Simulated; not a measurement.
# C3H4, PBE: a self-consistent calculation at fixed positions

Program: an electronic-structure code (development build), plane waves with its own PAW datasets. The system is an isolated atom, molecule or cluster in a periodic box.

## Input

Lengths are in Å, energies in eV and positions fractional. Keys for the starting density, mixing and convergence are left out.

```yaml
crystal:
  lattice:
    - [11.123358, 0.0, 0.0]
    - [0.0, 10.024678, 0.0]
    - [0.0, 0.0, 9.512066]
  atoms:
    - { symbol: C, position: [0.42313473, 0.45056385, 0.475968383] }
    - { symbol: C, position: [0.494590371, 0.563018837, 0.418563735], spin: 1.0 }
    - { symbol: C, position: [0.619515373, 0.570325741, 0.461569821], spin: 1.0 }
    - { symbol: H, position: [0.425326102, 0.44739651, 0.588213448] }
    - { symbol: H, position: [0.330864955, 0.461610363, 0.455270455] }
    - { symbol: H, position: [0.449376733, 0.35699368, 0.429472452] }
    - { symbol: H, position: [0.669135045, 0.64300632, 0.411786552] }
kpoints:
  mp_grid: { grid: [1, 1, 1], shift: [0.0, 0.0, 0.0] }
magnetization:
  spin_polarized: true
scf:
  occupations: { method: fermi_dirac, width: 0.0127 }
hamiltonian:
  pseudopotentials: { kind: paw }
  xc: pbe
basis:
  ecutwfc: 420
```

## Result

- Free energy: -811.8192 eV per cell, -115.9742 eV per atom (its zero depends on the PAW datasets)
- Energy extrapolated to zero smearing: -811.8192 eV per cell
- Valence electrons: 16
- k-points at the start of the run: 1
- Spin: collinear, with every site's spin moment under 0.01 μB

Electrons near each atom are the smooth valence density's integral over a sphere (radii in Å: C 1.06, H 0.66). The spheres may overlap, only waves up to 11 Å⁻¹ are summed, and the values aren't ionic charges.

| Atom | Electrons |
|---|---|
| C 1 | 4.74 |
| C 2 | 3.98 |
| C 3 | 3.99 |
| H 4 | 0.89 |
| H 5 | 0.93 |
| H 6 | 0.88 |
| H 7 | 0.92 |

Long-wave Fourier components of the smooth valence density, as its integral over the cell times exp(-iG·r), in electrons:

| h k l | d, Å | Re | Im |
|---|---|---|---|
| 1 0 0 | 11.123 | -12.8 | 0.04 |
| 0 1 0 | 10.025 | -13.6 | 1.45 |
| 0 0 1 | 9.512 | -14.1 | -3.99 |
| 1 1 0 | 7.447 | 8.23 | -0.67 |
| 1 -1 0 | 7.447 | 13.6 | 1.19 |
| 1 0 1 | 7.229 | 11.8 | 3.25 |
| 1 0 -1 | 7.229 | 10.7 | -3.16 |
| 0 1 1 | 6.900 | 13.0 | 2.13 |
| 0 1 -1 | 6.900 | 11.0 | -4.41 |
| 1 1 1 | 5.864 | -8.38 | -1.59 |
| 1 1 -1 | 5.864 | -6.05 | 2.40 |
| 1 -1 1 | 5.864 | -11.7 | -4.31 |
| 1 -1 -1 | 5.864 | -12.4 | 2.30 |
| 2 0 0 | 5.562 | 5.93 | 0.76 |

This state isn't known to be the ground state.
